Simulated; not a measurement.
# Se2GeCo2, r2SCAN: a self-consistent calculation at fixed positions

Program: an electronic-structure code (development build), plane waves with its own PAW datasets. The cell is a crystal's, with a point defect. It was generated, and needn't be a real material.

## Input

Lengths are in Å, energies in eV and positions fractional. Keys for the starting density, mixing and convergence are left out.

```yaml
crystal:
  lattice:
    - [-0.13771, 3.576554, 0.018376]
    - [3.711463, -0.13771, 0.102433]
    - [1.607215, 1.687191, -6.554188]
  atoms:
    - { symbol: Se, position: [0.990626, 0.96784, 0.032721] }
    - { symbol: Se, position: [0.369505, 0.361573, 0.279306] }
    - { symbol: Ge, position: [0.638829, 0.64202, 0.698156] }
    - { symbol: Co, position: [0.753895, 0.239405, 0.503678] }
    - { symbol: Co, position: [0.246703, 0.761356, 0.515052] }
kpoints:
  mp_grid: { grid: [5, 5, 3], shift: [0.0, 0.5, 0.5] }
magnetization:
  spin_polarized: false
scf:
  occupations: { method: methfessel_paxton, width: 0.0607 }
  lower_state_search: "off"
hamiltonian:
  pseudopotentials: { kind: paw }
  xc: r2scan
basis:
  ecutwfc: 500
```

## Result

- Free energy: -25519.7711 eV per cell, -5103.9542 eV per atom (its zero depends on the PAW datasets)
- Energy extrapolated to zero smearing: -25519.7707 eV per cell
- Valence electrons: 80
- k-points at the start of the run: 38
- Spin: not polarised

Electrons near each atom are the smooth valence density's integral over a sphere (radii in Å: Se 1.40, Ge 1.40, Co 1.39). The spheres may overlap, only waves up to 11 Å⁻¹ are summed, and the values aren't ionic charges.

| Atom | Electrons |
|---|---|
| Se 1 | 14.70 |
| Se 2 | 15.13 |
| Ge 3 | 13.42 |
| Co 4 | 17.15 |
| Co 5 | 17.22 |

Long-wave Fourier components of the smooth valence density, as its integral over the cell times exp(-iG·r), in electrons:

| h k l | d, Å | Re | Im |
|---|---|---|---|
| 0 0 1 | 6.607 | -24.1 | -3.33 |
| 0 1 0 | 3.615 | -0.68 | 1.50 |
| 0 1 1 | 3.512 | -4.00 | 0.46 |
| 1 0 0 | 3.457 | -2.25 | 0.06 |
| 1 0 1 | 3.434 | -0.27 | -1.16 |
| 0 0 2 | 3.303 | 18.0 | -9.84 |
| 0 1 -1 | 2.913 | 27.1 | 2.11 |
| 1 0 -1 | 2.791 | 25.9 | 0.36 |
| 0 1 2 | 2.759 | 31.3 | 0.28 |
| 1 0 2 | 2.755 | 26.5 | -0.85 |
| 1 -1 0 | 2.672 | 5.20 | -1.75 |
| 1 -1 1 | 2.503 | 26.4 | -5.75 |
| 1 1 1 | 2.476 | 4.89 | 2.46 |
| 1 -1 -1 | 2.451 | 27.7 | 3.12 |

This state isn't known to be the ground state.
